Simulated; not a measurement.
# PdZn, r2SCAN0: a self-consistent calculation at fixed positions

Program: an electronic-structure code (development build), plane waves with its own PAW datasets. The cell is a known structure type with other elements put in, at an estimated volume. It was generated, and needn't be a real material.

## Input

Lengths are in Å, energies in eV and positions fractional. Keys for the starting density, mixing and convergence are left out.

```yaml
crystal:
  lattice:
    - [3.028457, 0.0, 0.0]
    - [0.0, 3.028457, 0.0]
    - [0.0, 0.0, 3.028457]
  atoms:
    - { symbol: Pd, position: [0.0, 0.0, 0.0] }
    - { symbol: Zn, position: [0.5, 0.5, 0.5] }
kpoints:
  mp_grid: { grid: [4, 4, 4], shift: [0, 0, 0] }
magnetization:
  spin_polarized: false
scf:
  occupations: { method: gaussian, width: 0.1948 }
hamiltonian:
  pseudopotentials: { kind: paw }
  xc: r2scan0
basis:
  ecutwfc: 500
```

## Result

The hybrid ran on the mesh above. Its free energy and density were then corrected to a 6×6×6 mesh, by adding the change that an r2SCAN run showed between the two meshes.

- Free energy: -10310.0739 eV per cell, -5155.0369 eV per atom (its zero depends on the PAW datasets)
- Valence electrons: 30
- k-points at the start of the run: 10
- Spin: not polarised

Electrons near each atom are the smooth valence density's integral over a sphere (radii in Å: Pd 1.40, Zn 1.40). The spheres may overlap, only waves up to 11 Å⁻¹ are summed, and the values aren't ionic charges.

| Atom | Electrons |
|---|---|
| Pd 1 | 17.56 |
| Zn 2 | 11.44 |

Long-wave Fourier components of the smooth valence density, as its integral over the cell times exp(-iG·r), in electrons:

| h k l | d, Å | Re | Im |
|---|---|---|---|
| 0 0 1 | 3.029 | 3.30 | 0.00 |
| 0 1 0 | 3.029 | 3.30 | 0.00 |
| 1 0 0 | 3.029 | 3.30 | 0.00 |
| 0 1 1 | 2.141 | 14.9 | 0.00 |
| 0 1 -1 | 2.141 | 14.9 | 0.00 |
| 1 0 1 | 2.141 | 14.9 | 0.00 |
| 1 0 -1 | 2.141 | 14.9 | 0.00 |
| 1 1 0 | 2.141 | 14.9 | 0.00 |
| 1 -1 0 | 2.141 | 14.9 | 0.00 |
| 1 1 1 | 1.748 | 0.17 | 0.00 |
| 1 1 -1 | 1.748 | 0.17 | 0.00 |
| 1 -1 1 | 1.748 | 0.17 | 0.00 |
| 1 -1 -1 | 1.748 | 0.17 | 0.00 |
| 0 0 2 | 1.514 | 9.30 | 0.00 |

This state isn't known to be the ground state.
